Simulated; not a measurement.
# La4Ca2P4, PBE: a self-consistent calculation at fixed positions

Program: an electronic-structure code (development build), plane waves with its own PAW datasets. The cell is a known structure type with other elements put in, then strained and with its atoms displaced. It was generated, and needn't be a real material.

## Input

Lengths are in Å, energies in eV and positions fractional. Keys for the starting density, mixing and convergence are left out.

```yaml
crystal:
  lattice:
    - [4.292799, -0.000974, -0.148056]
    - [2.148265, -8.507636, 0.032127]
    - [0.248621, 0.093036, -7.455105]
  atoms:
    - { symbol: La, position: [0.293531, 0.39987, 0.444841] }
    - { symbol: La, position: [0.718278, 0.589314, 0.92842] }
    - { symbol: La, position: [0.451126, 0.086146, 0.753672] }
    - { symbol: La, position: [0.548977, 0.922026, 0.251583] }
    - { symbol: Ca, position: [0.052111, 0.81536, 0.603878] }
    - { symbol: Ca, position: [0.921216, 0.203539, 0.104393] }
    - { symbol: P, position: [0.089961, 0.860645, 0.97447] }
    - { symbol: P, position: [0.965323, 0.12697, 0.488529] }
    - { symbol: P, position: [0.287147, 0.370684, 0.008191] }
    - { symbol: P, position: [0.69598, 0.646667, 0.51125] }
kpoints:
  mp_grid: { grid: [4, 2, 3], shift: [0.0, 0.5, 0.5] }
magnetization:
  spin_polarized: false
scf:
  occupations: { method: fermi_dirac }
  lower_state_search: "off"
hamiltonian:
  pseudopotentials: { kind: paw }
  xc: pbe
basis:
  ecutwfc: 420
```

## Result

- Free energy: -31666.4794 eV per cell, -3166.6479 eV per atom (its zero depends on the PAW datasets)
- Energy extrapolated to zero smearing: -31666.3168 eV per cell
- Valence electrons: 84
- k-points at the start of the run: 12
- Spin: not polarised

Electrons near each atom are the smooth valence density's integral over a sphere (radii in Å: La 1.40, Ca 1.40, P 1.39). The spheres may overlap, only waves up to 11 Å⁻¹ are summed, and the values aren't ionic charges.

| Atom | Electrons |
|---|---|
| La 1 | 8.18 |
| La 2 | 8.21 |
| La 3 | 8.29 |
| La 4 | 8.25 |
| Ca 5 | 8.74 |
| Ca 6 | 8.70 |
| P 7 | 4.49 |
| P 8 | 4.54 |
| P 9 | 4.60 |
| P 10 | 4.55 |

Long-wave Fourier components of the smooth valence density, as its integral over the cell times exp(-iG·r), in electrons:

| h k l | d, Å | Re | Im |
|---|---|---|---|
| 0 1 0 | 8.505 | 7.25 | -0.77 |
| 0 0 1 | 7.440 | -0.30 | 1.32 |
| 0 1 -1 | 5.671 | 4.72 | -4.07 |
| 0 1 1 | 5.532 | -7.18 | -4.52 |
| 0 2 0 | 4.253 | -1.35 | 1.31 |
| 1 1 0 | 4.157 | -4.56 | -0.22 |
| 1 0 0 | 4.154 | 2.19 | 0.07 |
| 1 0 1 | 3.743 | 2.19 | 7.07 |
| 0 2 -1 | 3.732 | -7.91 | -5.87 |
| 1 1 1 | 3.725 | -3.58 | -10.1 |
| 0 0 2 | 3.720 | 10.8 | -4.03 |
| 0 2 1 | 3.653 | 7.56 | -4.89 |
| 1 1 -1 | 3.540 | 4.35 | -9.72 |
| 1 0 -1 | 3.521 | -2.38 | 5.97 |

This state isn't known to be the ground state.
